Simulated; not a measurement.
# Hg2Se2, a composed functional: a self-consistent calculation at fixed positions

Program: an electronic-structure code (development build), plane waves with its own PAW datasets. The cell is strained, with displaced atoms. It was generated, and needn't be a real material.

## Input

Lengths are in Å, energies in eV and positions fractional. Keys for the starting density, mixing and convergence are left out.

```yaml
crystal:
  lattice:
    - [-3.030327, -0.00566, 3.026656]
    - [3.043946, -0.004923, 3.040275]
    - [0.000737, 6.050207, -0.010583]
  atoms:
    - { symbol: Hg, position: [0.938232, 0.046218, 0.022459] }
    - { symbol: Hg, position: [0.423935, 0.527878, 0.465831] }
    - { symbol: Se, position: [0.039303, 0.48245, 0.259598] }
    - { symbol: Se, position: [0.519736, 0.019677, 0.701055] }
kpoints:
  mp_grid: { grid: [3, 3, 2], shift: [0, 0, 0] }
magnetization:
  spin_polarized: false
scf:
  occupations: { method: fermi_dirac, width: 0.1367 }
hamiltonian:
  pseudopotentials: { kind: paw }
  xc:
    exchange: hjs_pbesol
    correlation: pbesol
    exx: { coeff: 0.245, omega: 0.259 }
basis:
  ecutwfc: 420
```

## Result

The hybrid ran on the mesh above. Its free energy and density were then corrected to a 4×4×3 mesh, by adding the change that a PBEsol run showed between the two meshes.

- Free energy: -38290.4177 eV per cell, -9572.6044 eV per atom (its zero depends on the PAW datasets)
- Valence electrons: 72
- k-points at the start of the run: 10
- Spin: not polarised

Electrons near each atom are the smooth valence density's integral over a sphere (radii in Å: Hg 1.40, Se 1.40). The spheres may overlap, only waves up to 11 Å⁻¹ are summed, and the values aren't ionic charges.

| Atom | Electrons |
|---|---|
| Hg 1 | 18.58 |
| Hg 2 | 19.01 |
| Se 3 | 15.71 |
| Se 4 | 15.00 |

Long-wave Fourier components of the smooth valence density, as its integral over the cell times exp(-iG·r), in electrons:

| h k l | d, Å | Re | Im |
|---|---|---|---|
| 0 0 1 | 6.050 | -4.98 | -6.78 |
| 0 1 0 | 4.302 | -0.38 | -4.79 |
| 1 0 0 | 4.283 | 0.33 | -2.84 |
| 0 1 -1 | 3.510 | 23.8 | -30.0 |
| 0 1 1 | 3.502 | 23.8 | 18.4 |
| 1 0 -1 | 3.500 | 32.6 | 33.1 |
| 1 0 1 | 3.491 | 22.8 | -10.8 |
| 1 -1 0 | 3.037 | -1.46 | 19.5 |
| 1 1 0 | 3.033 | 3.08 | 9.18 |
| 0 0 2 | 3.025 | 3.68 | -3.25 |
| 1 1 -1 | 2.716 | 4.28 | 0.18 |
| 1 -1 -1 | 2.715 | -2.45 | 3.45 |
| 1 -1 1 | 2.714 | 9.67 | -3.27 |
| 1 1 1 | 2.708 | 4.12 | -6.34 |

This state isn't known to be the ground state.
